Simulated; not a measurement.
# Sn3Rh3Er3, LDA: a self-consistent calculation at fixed positions

Program: an electronic-structure code (development build), plane waves with its own PAW datasets. The cell is strained, with displaced atoms. It was generated, and needn't be a real material.

## Input

Lengths are in Å, energies in eV and positions fractional. Keys for the starting density, mixing and convergence are left out.

```yaml
crystal:
  lattice:
    - [7.537678, -0.186982, 0.104468]
    - [-3.93077, 6.528434, -0.15051]
    - [0.051612, -0.056063, 3.74786]
  atoms:
    - { symbol: Sn, position: [0.279674, 0.024803, 0.582713] }
    - { symbol: Sn, position: [0.729183, 0.746529, 0.534453] }
    - { symbol: Sn, position: [0.007964, 0.273916, 0.521614] }
    - { symbol: Rh, position: [0.663384, 0.320693, 0.444418] }
    - { symbol: Rh, position: [0.369389, 0.69407, 0.554974] }
    - { symbol: Er, position: [0.581193, 0.981699, 0.054858] }
    - { symbol: Er, position: [0.406202, 0.398574, 0.961788] }
    - { symbol: Er, position: [0.997383, 0.628013, 0.017998] }
    - { symbol: Rh, position: [0.999264, 0.004252, 0.005471] }
kpoints:
  mp_grid: { grid: [3, 3, 5], shift: [0.5, 0.5, 0.5] }
magnetization:
  spin_polarized: false
scf:
  occupations: { method: fermi_dirac }
  lower_state_search: "off"
hamiltonian:
  pseudopotentials: { kind: paw }
  xc: lda
basis:
  ecutwfc: 420
```

## Result

- Free energy: -72066.4375 eV per cell, -8007.3819 eV per atom (its zero depends on the PAW datasets)
- Energy extrapolated to zero smearing: -72065.6143 eV per cell
- Valence electrons: 159
- k-points at the start of the run: 23
- Spin: not polarised

Electrons near each atom are the smooth valence density's integral over a sphere (radii in Å: Sn 1.40, Rh 1.40, Er 1.40). The spheres may overlap, only waves up to 11 Å⁻¹ are summed, and the values aren't ionic charges.

| Atom | Electrons |
|---|---|
| Sn 1 | 12.56 |
| Sn 2 | 12.56 |
| Sn 3 | 12.37 |
| Rh 4 | 16.34 |
| Rh 5 | 16.43 |
| Er 6 | 20.27 |
| Er 7 | 20.18 |
| Er 8 | 20.09 |
| Rh 9 | 16.49 |

Long-wave Fourier components of the smooth valence density, as its integral over the cell times exp(-iG·r), in electrons:

| h k l | d, Å | Re | Im |
|---|---|---|---|
| 1 -1 0 | 6.641 | 0.76 | -1.22 |
| 0 1 0 | 6.427 | 3.47 | 3.11 |
| 1 0 0 | 6.361 | -8.67 | 0.47 |
| 1 -2 0 | 3.805 | 4.41 | 17.0 |
| 2 -1 0 | 3.764 | 6.84 | -18.2 |
| 0 0 1 | 3.746 | 9.48 | 4.25 |
| 1 1 0 | 3.647 | 0.64 | 9.63 |
| 2 -2 0 | 3.320 | 10.4 | 1.96 |
| 1 -1 1 | 3.317 | 5.99 | 5.09 |
| 0 1 -1 | 3.278 | 8.95 | 7.13 |
| 1 0 1 | 3.239 | 21.8 | -3.93 |
| 1 0 -1 | 3.216 | -4.64 | -1.71 |
| 0 2 0 | 3.213 | 5.40 | 3.25 |
| 1 -1 -1 | 3.210 | 9.43 | -16.2 |

This state isn't known to be the ground state.
